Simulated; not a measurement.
# K2Sm2Se4, PBE +U: a self-consistent calculation at fixed positions

Program: an electronic-structure code (development build), plane waves with its own PAW datasets. The cell is a known structure type with other elements put in, at an estimated volume. It was generated, and needn't be a real material.

## Input

Lengths are in Å, energies in eV and positions fractional. Keys for the starting density, mixing and convergence are left out.

```yaml
crystal:
  lattice:
    - [2.09507342, 1.2095908, 7.42490552]
    - [-2.09507342, 3.62877043, 0.0]
    - [2.09507342, 6.04795006, -7.42490552]
  atoms:
    - { symbol: K, position: [0.0, 0.0, 0.0] }
    - { symbol: K, position: [0.5, 0.0, 0.5] }
    - { symbol: Sm, position: [0.0, 0.5, 0.5], spin: 5.0 }
    - { symbol: Sm, position: [0.5, 0.5, 0.0], spin: -5.0 }
    - { symbol: Se, position: [0.4704, 0.2352, 0.7648] }
    - { symbol: Se, position: [0.9704, 0.2352, 0.2648] }
    - { symbol: Se, position: [0.0296, 0.7648, 0.7352] }
    - { symbol: Se, position: [0.5296, 0.7648, 0.2352] }
kpoints:
  mp_grid: { grid: [3, 5, 3], shift: [0.0, 0.5, 0.0] }
magnetization:
  spin_polarized: true
scf:
  occupations: { method: gaussian, width: 0.239 }
hamiltonian:
  pseudopotentials: { kind: paw }
  xc: pbe
  hubbard:
    projectors: all-electron-ortho-atomic
    sites: [{ species: Sm, l: f, u: 8.26, j: 0.46 }]
basis:
  ecutwfc: 420
```

## Result

- Free energy: -41452.0214 eV per cell, -5181.5027 eV per atom (its zero depends on the PAW datasets)
- Energy extrapolated to zero smearing: -41452.0214 eV per cell
- Valence electrons: 114
- k-points at the start of the run: 23
- Spin: collinear
- Total spin moment of the cell: about 0.0 μB

Electrons near each atom are the smooth valence density's integral over a sphere (radii in Å: K 1.40, Sm 1.40, Se 1.40). The spheres may overlap, only waves up to 11 Å⁻¹ are summed, and the values aren't ionic charges. The spin moments are the program's own, from other spheres that don't overlap.

| Atom | Electrons | Spin moment, μB |
|---|---|---|
| K 1 | 7.85 | 0.00 |
| K 2 | 7.85 | 0.00 |
| Sm 3 | 13.57 | 5.01 |
| Sm 4 | 13.57 | -5.01 |
| Se 5 | 15.19 | 0.01 |
| Se 6 | 15.19 | -0.01 |
| Se 7 | 15.19 | -0.01 |
| Se 8 | 15.19 | 0.01 |

Long-wave Fourier components of the smooth valence density, as its integral over the cell times exp(-iG·r), in electrons:

| h k l | d, Å | Re | Im |
|---|---|---|---|
| 1 0 -1 | 7.425 | -28.7 | 0.00 |
| 2 0 -2 | 3.712 | -9.69 | 0.00 |
| 1 0 1 | 3.582 | -3.68 | 0.00 |
| 0 1 2 | 3.582 | -3.67 | 0.00 |
| 0 1 0 | 3.582 | -3.68 | 0.00 |
| 0 0 2 | 3.450 | -16.2 | 0.00 |
| 1 1 1 | 3.450 | -16.2 | 0.00 |
| 1 -1 -1 | 3.450 | -16.2 | 0.00 |
| 2 0 0 | 3.040 | 68.8 | 0.00 |
| 1 -1 -3 | 3.040 | 68.7 | 0.00 |
| 1 1 -1 | 3.040 | 68.8 | 0.00 |
| 1 0 -3 | 2.813 | 12.3 | 0.00 |
| 2 1 0 | 2.813 | 12.2 | 0.00 |
| 2 -1 -2 | 2.813 | 12.3 | 0.00 |

This state isn't known to be the ground state. An open f shell has many self-consistent states, and a run often ends in a higher one.
